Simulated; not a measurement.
# La4S4O4Ag4, PBE: a self-consistent calculation at fixed positions

Program: an electronic-structure code (development build), plane waves with its own PAW datasets. The cell is strained, with displaced atoms. It was generated, and needn't be a real material.

## Input

Lengths are in Å, energies in eV and positions fractional. Keys for the starting density, mixing and convergence are left out.

```yaml
crystal:
  lattice:
    - [8.201425, -0.18127, 0.171756]
    - [-0.090635, 4.041702, 0.034169]
    - [0.191372, 0.076143, 8.94271]
  atoms:
    - { symbol: La, position: [0.117395, 0.243473, 0.132908] }
    - { symbol: La, position: [0.625422, 0.265801, 0.131168] }
    - { symbol: La, position: [0.374163, 0.77002, 0.872085] }
    - { symbol: La, position: [0.866857, 0.742762, 0.864049] }
    - { symbol: S, position: [0.135129, 0.26644, 0.70704] }
    - { symbol: S, position: [0.621414, 0.241822, 0.689752] }
    - { symbol: S, position: [0.36424, 0.743927, 0.302403] }
    - { symbol: S, position: [0.869864, 0.761925, 0.298116] }
    - { symbol: O, position: [0.373575, 0.244106, 0.994325] }
    - { symbol: O, position: [0.880058, 0.253376, 0.985596] }
    - { symbol: O, position: [0.126926, 0.760925, 0.992105] }
    - { symbol: O, position: [0.626463, 0.76379, 0.002461] }
    - { symbol: Ag, position: [0.376657, 0.239047, 0.500383] }
    - { symbol: Ag, position: [0.881446, 0.245456, 0.50172] }
    - { symbol: Ag, position: [0.125835, 0.744037, 0.503419] }
    - { symbol: Ag, position: [0.626591, 0.746287, 0.510848] }
kpoints:
  mp_grid: { grid: [3, 5, 2], shift: [0.5, 0.5, 0.0] }
magnetization:
  spin_polarized: false
scf:
  occupations: { method: fermi_dirac }
  lower_state_search: "off"
hamiltonian:
  pseudopotentials: { kind: paw }
  xc: pbe
basis:
  ecutwfc: 420
```

## Result

- Free energy: -61261.9564 eV per cell, -3828.8723 eV per atom (its zero depends on the PAW datasets)
- Energy extrapolated to zero smearing: -61261.9563 eV per cell
- Valence electrons: 168
- k-points at the start of the run: 16
- Spin: not polarised

Electrons near each atom are the smooth valence density's integral over a sphere (radii in Å: La 1.40, S 1.32, O 0.95, Ag 1.40). The spheres may overlap, only waves up to 11 Å⁻¹ are summed, and the values aren't ionic charges.

| Atom | Electrons |
|---|---|
| La 1 | 8.26 |
| La 2 | 8.27 |
| La 3 | 8.38 |
| La 4 | 8.34 |
| S 5 | 5.28 |
| S 6 | 5.34 |
| S 7 | 5.29 |
| S 8 | 5.29 |
| O 9 | 5.73 |
| O 10 | 5.73 |
| O 11 | 5.72 |
| O 12 | 5.74 |
| Ag 13 | 18.07 |
| Ag 14 | 18.04 |
| Ag 15 | 18.06 |
| Ag 16 | 18.08 |

Long-wave Fourier components of the smooth valence density, as its integral over the cell times exp(-iG·r), in electrons:

| h k l | d, Å | Re | Im |
|---|---|---|---|
| 0 0 1 | 8.936 | -29.6 | 2.76 |
| 1 0 0 | 8.190 | 0.41 | -0.38 |
| 1 0 1 | 6.171 | -0.54 | -0.33 |
| 1 0 -1 | 5.912 | 0.43 | 0.72 |
| 0 0 2 | 4.468 | 67.8 | -1.53 |
| 2 0 0 | 4.095 | -0.14 | 0.00 |
| 0 1 0 | 4.038 | 1.54 | 0.06 |
| 1 0 2 | 3.995 | 1.55 | 1.37 |
| 1 0 -2 | 3.853 | -2.12 | -2.17 |
| 2 0 1 | 3.785 | -2.85 | -0.37 |
| 0 1 1 | 3.705 | -2.70 | 0.28 |
| 1 -1 0 | 3.688 | -0.44 | -0.43 |
| 2 0 -1 | 3.663 | 1.09 | 0.49 |
| 0 1 -1 | 3.655 | 3.52 | -0.13 |

This state isn't known to be the ground state.
